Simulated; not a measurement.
# Cu2Ag2Se2, revPBE: a self-consistent calculation at fixed positions

Program: an electronic-structure code (development build), plane waves with its own PAW datasets. The cell is strained, with displaced atoms. It was generated, and needn't be a real material.

## Input

Lengths are in Å, energies in eV and positions fractional. Keys for the starting density, mixing and convergence are left out.

```yaml
crystal:
  lattice:
    - [4.154311, 0.012656, 0.002988]
    - [0.012548, 4.109486, 0.016061]
    - [0.004593, 0.0249, 6.395232]
  atoms:
    - { symbol: Cu, position: [0.242757, 0.743656, 0.090231], spin: 1, spin_axis: [0.47433, 0.11127, 0.87329] }
    - { symbol: Cu, position: [0.758213, 0.247169, 0.895141], spin: 1, spin_axis: [-0.53025, -0.06612, -0.84526] }
    - { symbol: Ag, position: [0.253765, 0.239139, 0.43304] }
    - { symbol: Ag, position: [0.762196, 0.759387, 0.550333] }
    - { symbol: Se, position: [0.25852, 0.240434, 0.865068] }
    - { symbol: Se, position: [0.766935, 0.731818, 0.120566] }
kpoints:
  mp_grid: { grid: [4, 5, 3], shift: [0.0, 0.5, 0.0] }
magnetization:
  noncollinear: true
  spin_orbit: false
scf:
  occupations: { method: fermi_dirac }
hamiltonian:
  pseudopotentials: { kind: paw }
  xc: revpbe
basis:
  ecutwfc: 420
```

## Result

- Free energy: -39393.7041 eV per cell, -6565.6173 eV per atom (its zero depends on the PAW datasets)
- Energy extrapolated to zero smearing: -39393.6680 eV per cell
- Valence electrons: 108
- k-points at the start of the run: 31
- Spin: spinor wavefunctions, with every site's spin moment under 0.01 μB

Electrons near each atom are the smooth valence density's integral over a sphere (radii in Å: Cu 1.40, Ag 1.40, Se 1.40). The spheres may overlap, only waves up to 11 Å⁻¹ are summed, and the values aren't ionic charges.

| Atom | Electrons |
|---|---|
| Cu 1 | 19.36 |
| Cu 2 | 19.31 |
| Ag 3 | 17.89 |
| Ag 4 | 17.90 |
| Se 5 | 15.60 |
| Se 6 | 15.66 |

Long-wave Fourier components of the smooth valence density, as the integral over the cell of the density times exp(-iG·r), in electrons:

| h k l | d, Å | Re | Im |
|---|---|---|---|
| 0 0 1 | 6.395 | 17.1 | 0.57 |
| 1 0 0 | 4.154 | 3.07 | -0.10 |
| 0 1 0 | 4.109 | 0.88 | -0.06 |
| 1 0 1 | 3.486 | -9.65 | -1.35 |
| 1 0 -1 | 3.482 | 11.7 | 0.21 |
| 0 1 1 | 3.469 | 22.3 | 2.84 |
| 0 1 -1 | 3.445 | -27.1 | -0.82 |
| 0 0 2 | 3.197 | 28.7 | 2.90 |
| 1 1 0 | 2.930 | -17.3 | 1.72 |
| 1 -1 0 | 2.913 | 16.9 | -4.00 |
| 1 1 1 | 2.671 | 30.1 | 1.10 |
| 1 1 -1 | 2.658 | 29.5 | -2.05 |
| 1 -1 -1 | 2.655 | -28.4 | 0.84 |
| 1 -1 1 | 2.646 | -31.6 | -1.88 |

This state isn't known to be the ground state.
